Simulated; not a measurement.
# F4Cl4Sn4, PBE: a self-consistent calculation at fixed positions

Program: an electronic-structure code (development build), plane waves with its own PAW datasets. The cell is strained, with displaced atoms. It was generated, and needn't be a real material.

## Input

Lengths are in Å, energies in eV and positions fractional. Keys for the starting density, mixing and convergence are left out.

```yaml
crystal:
  lattice:
    - [6.089978, 0.212608, 0.048797]
    - [0.151491, 4.587128, 0.097294]
    - [0.080739, 0.225928, 9.911141]
  atoms:
    - { symbol: F, position: [0.409195, 0.246991, 0.505174] }
    - { symbol: F, position: [0.084528, 0.734244, 0.018755] }
    - { symbol: F, position: [0.896182, 0.244852, 0.977543] }
    - { symbol: F, position: [0.59934, 0.757276, 0.484618] }
    - { symbol: Cl, position: [0.403333, 0.244196, 0.870948] }
    - { symbol: Cl, position: [0.096448, 0.753379, 0.361702] }
    - { symbol: Cl, position: [0.890611, 0.254546, 0.626697] }
    - { symbol: Cl, position: [0.603639, 0.755921, 0.139381] }
    - { symbol: Sn, position: [0.212903, 0.243914, 0.085695] }
    - { symbol: Sn, position: [0.306614, 0.748979, 0.59335] }
    - { symbol: Sn, position: [0.714412, 0.243719, 0.422658] }
    - { symbol: Sn, position: [0.803312, 0.742522, 0.915401] }
kpoints:
  mp_grid: { grid: [3, 4, 2], shift: [0.5, 0.5, 0.5] }
magnetization:
  spin_polarized: false
scf:
  occupations: { method: fermi_dirac }
  lower_state_search: "off"
hamiltonian:
  pseudopotentials: { kind: paw }
  xc: pbe
basis:
  ecutwfc: 420
```

## Result

- Free energy: -31656.0447 eV per cell, -2638.0037 eV per atom (its zero depends on the PAW datasets)
- Energy extrapolated to zero smearing: -31656.0447 eV per cell
- Valence electrons: 112
- k-points at the start of the run: 12
- Spin: not polarised

Electrons near each atom are the smooth valence density's integral over a sphere (radii in Å: F 0.96, Cl 1.28, Sn 1.40). The spheres may overlap, only waves up to 11 Å⁻¹ are summed, and the values aren't ionic charges.

| Atom | Electrons |
|---|---|
| F 1 | 6.73 |
| F 2 | 6.73 |
| F 3 | 6.69 |
| F 4 | 6.72 |
| Cl 5 | 6.25 |
| Cl 6 | 6.18 |
| Cl 7 | 6.29 |
| Cl 8 | 6.21 |
| Sn 9 | 12.02 |
| Sn 10 | 12.00 |
| Sn 11 | 12.24 |
| Sn 12 | 12.13 |

Long-wave Fourier components of the smooth valence density, as its integral over the cell times exp(-iG·r), in electrons:

| h k l | d, Å | Re | Im |
|---|---|---|---|
| 0 0 1 | 9.903 | -0.14 | 0.07 |
| 1 0 0 | 6.079 | -0.18 | 1.76 |
| 1 0 1 | 5.213 | 19.4 | -1.61 |
| 1 0 -1 | 5.149 | 20.4 | -0.83 |
| 0 0 2 | 4.952 | 43.5 | 0.15 |
| 0 1 0 | 4.576 | 0.61 | -0.06 |
| 0 1 1 | 4.224 | -4.48 | -0.16 |
| 0 1 -1 | 4.087 | 2.74 | 1.38 |
| 1 0 2 | 3.866 | -23.9 | 4.19 |
| 1 0 -2 | 3.813 | 23.8 | 0.88 |
| 1 1 0 | 3.780 | -1.06 | 0.65 |
| 1 1 1 | 3.585 | -23.3 | 2.79 |
| 1 -1 0 | 3.543 | -1.08 | -0.55 |
| 1 1 -1 | 3.481 | -24.6 | 0.17 |

This state isn't known to be the ground state.
